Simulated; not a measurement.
# Yb3Ca3Hg5CuHf, PBE: a self-consistent calculation at fixed positions

Program: an electronic-structure code (development build), plane waves with its own PAW datasets. The cell is a stack of two films. It was generated, and needn't be a real material.

## Input

Lengths are in Å, energies in eV and positions fractional. Keys for the starting density, mixing and convergence are left out.

```yaml
crystal:
  lattice:
    - [4.990007, -0.074058, -0.014369]
    - [2.430866, 4.278414, -0.026368]
    - [-0.04607, -0.071023, 16.220007]
  atoms:
    - { symbol: Yb, position: [0.122633, 0.899975, 0.189092] }
    - { symbol: Yb, position: [0.095935, 0.913715, 0.433143] }
    - { symbol: Yb, position: [0.123385, 0.894234, 0.677559] }
    - { symbol: Ca, position: [0.429186, 0.188823, 0.081041] }
    - { symbol: Ca, position: [0.392545, 0.232172, 0.542763] }
    - { symbol: Ca, position: [0.758561, 0.57869, 0.316979] }
    - { symbol: Hg, position: [0.751453, 0.577908, 0.05518] }
    - { symbol: Hg, position: [0.778973, 0.541773, 0.560096] }
    - { symbol: Hg, position: [0.458027, 0.201291, 0.303022] }
    - { symbol: Hg, position: [0.547797, 0.373981, 0.951963] }
    - { symbol: Hg, position: [0.217873, 0.051707, 0.897364] }
    - { symbol: Cu, position: [0.880587, 0.73066, 0.836045] }
    - { symbol: Hf, position: [0.571032, 0.401634, 0.791462] }
kpoints:
  mp_grid: { grid: [4, 4, 2], shift: [0.0, 0.0, 0.0] }
magnetization:
  spin_polarized: false
scf:
  occupations: { method: fermi_dirac }
  lower_state_search: "off"
hamiltonian:
  pseudopotentials: { kind: paw }
  xc: pbe
basis:
  ecutwfc: 420
```

## Result

- Free energy: -138246.3813 eV per cell, -10634.3370 eV per atom (its zero depends on the PAW datasets)
- Energy extrapolated to zero smearing: -138246.1458 eV per cell
- Valence electrons: 247
- k-points at the start of the run: 20
- Spin: not polarised

Electrons near each atom are the smooth valence density's integral over a sphere (radii in Å: Yb 1.40, Ca 1.40, Hg 1.40, Cu 1.40, Hf 1.40). The spheres may overlap, only waves up to 11 Å⁻¹ are summed, and the values aren't ionic charges.

| Atom | Electrons |
|---|---|
| Yb 1 | 22.00 |
| Yb 2 | 22.00 |
| Yb 3 | 22.01 |
| Ca 4 | 8.76 |
| Ca 5 | 8.59 |
| Ca 6 | 8.59 |
| Hg 7 | 18.84 |
| Hg 8 | 18.68 |
| Hg 9 | 18.70 |
| Hg 10 | 18.97 |
| Hg 11 | 18.56 |
| Cu 12 | 18.27 |
| Hf 13 | 23.82 |

Long-wave Fourier components of the smooth valence density, as its integral over the cell times exp(-iG·r), in electrons:

| h k l | d, Å | Re | Im |
|---|---|---|---|
| 0 0 1 | 16.219 | 16.5 | 19.1 |
| 0 0 2 | 8.110 | -4.47 | 21.4 |
| 0 0 3 | 5.406 | -15.4 | 9.06 |
| 1 0 0 | 4.375 | 1.33 | -1.91 |
| 0 1 0 | 4.314 | 5.39 | 7.74 |
| 1 1 0 | 4.264 | 40.6 | -10.9 |
| 1 0 -1 | 4.225 | -10.3 | 12.2 |
| 1 0 1 | 4.223 | -37.0 | 11.0 |
| 0 1 -1 | 4.178 | -12.6 | 9.13 |
| 0 1 1 | 4.160 | -19.8 | -32.1 |
| 1 1 -1 | 4.133 | -6.71 | -16.0 |
| 1 1 1 | 4.114 | -2.95 | 15.7 |
| 0 0 4 | 4.055 | -5.49 | -16.9 |
| 1 0 -2 | 3.852 | -1.44 | 27.6 |

This state isn't known to be the ground state.
